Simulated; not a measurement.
# O8Ag5NiAs2, PBE: a self-consistent calculation at fixed positions

Program: an electronic-structure code (development build), plane waves with its own PAW datasets. The cell is a crystal's, with a point defect. It was generated, and needn't be a real material.

## Input

Lengths are in Å, energies in eV and positions fractional. Keys for the starting density, mixing and convergence are left out.

```yaml
crystal:
  lattice:
    - [6.089615, -0.032234, 0.034879]
    - [-0.032234, 6.102781, -0.02107]
    - [0.034879, -0.02107, 6.10748]
  atoms:
    - { symbol: O, position: [0.344417, 0.350853, 0.330604] }
    - { symbol: O, position: [0.853313, 0.145549, 0.157512] }
    - { symbol: O, position: [0.653263, 0.639962, 0.336952] }
    - { symbol: O, position: [0.156493, 0.856412, 0.132947] }
    - { symbol: O, position: [0.34604, 0.640558, 0.650996] }
    - { symbol: O, position: [0.836956, 0.8522, 0.856619] }
    - { symbol: O, position: [0.669613, 0.34248, 0.65603] }
    - { symbol: O, position: [0.147986, 0.132678, 0.8395] }
    - { symbol: Ag, position: [0.495386, 0.250624, 0.030075] }
    - { symbol: Ag, position: [0.763268, 0.978789, 0.512884] }
    - { symbol: Ag, position: [0.497354, 0.75147, 0.996748] }
    - { symbol: Ni, position: [0.251531, 0.011845, 0.499864], spin: 2.0 }
    - { symbol: Ag, position: [0.023628, 0.506544, 0.257418] }
    - { symbol: Ag, position: [0.996196, 0.49806, 0.773553] }
    - { symbol: As, position: [0.991384, 0.993547, 0.990235] }
    - { symbol: As, position: [0.526686, 0.499695, 0.494182] }
kpoints:
  mp_grid: { grid: [3, 3, 3], shift: [0.5, 0.5, 0.0] }
magnetization:
  spin_polarized: true
scf:
  occupations: { method: fermi_dirac }
hamiltonian:
  pseudopotentials: { kind: paw }
  xc: pbe
total_charge: -1
basis:
  ecutwfc: 420
```

## Result

- Free energy: -58018.1760 eV per cell, -3626.1360 eV per atom (its zero depends on the PAW datasets)
- Energy extrapolated to zero smearing: -58018.1325 eV per cell
- Valence electrons: 192
- k-points at the start of the run: 14
- Spin: collinear
- Total spin moment of the cell: about 0.9 μB

Electrons near each atom are the smooth valence density's integral over a sphere (radii in Å: O 0.95, Ag 1.40, Ni 1.38, As 1.40). The spheres may overlap, only waves up to 11 Å⁻¹ are summed, and the values aren't ionic charges. The spin moments are the program's own, from other spheres that don't overlap.

| Atom | Electrons | Spin moment, μB |
|---|---|---|
| O 1 | 5.75 | 0.01 |
| O 2 | 5.85 | 0.00 |
| O 3 | 6.05 | 0.00 |
| O 4 | 5.89 | 0.01 |
| O 5 | 5.75 | 0.01 |
| O 6 | 6.04 | 0.00 |
| O 7 | 5.80 | 0.00 |
| O 8 | 5.92 | 0.01 |
| Ag 9 | 17.99 | 0.00 |
| Ag 10 | 17.95 | 0.00 |
| Ag 11 | 17.97 | 0.00 |
| Ni 12 | 16.96 | 0.90 |
| Ag 13 | 17.96 | 0.00 |
| Ag 14 | 17.94 | 0.00 |
| As 15 | 19.01 | 0.00 |
| As 16 | 17.82 | 0.00 |

Long-wave Fourier components of the smooth valence density, as its integral over the cell times exp(-iG·r), in electrons:

| h k l | d, Å | Re | Im |
|---|---|---|---|
| 0 0 1 | 6.107 | 3.15 | -1.51 |
| 0 1 0 | 6.102 | 0.05 | 1.74 |
| 1 0 0 | 6.089 | 1.80 | 0.66 |
| 1 0 1 | 4.337 | 2.51 | 2.44 |
| 1 -1 0 | 4.333 | 11.2 | -0.49 |
| 0 1 -1 | 4.332 | 8.90 | -2.48 |
| 0 1 1 | 4.302 | 3.08 | 4.18 |
| 1 1 0 | 4.288 | 5.41 | 0.68 |
| 1 0 -1 | 4.288 | 10.5 | -6.27 |
| 1 -1 1 | 3.556 | -6.42 | 1.46 |
| 1 1 1 | 3.515 | 5.59 | 3.81 |
| 1 -1 -1 | 3.513 | -1.74 | 3.01 |
| 1 1 -1 | 3.504 | -4.39 | 2.28 |
| 0 0 2 | 3.054 | 33.1 | -0.17 |

This state isn't known to be the ground state.
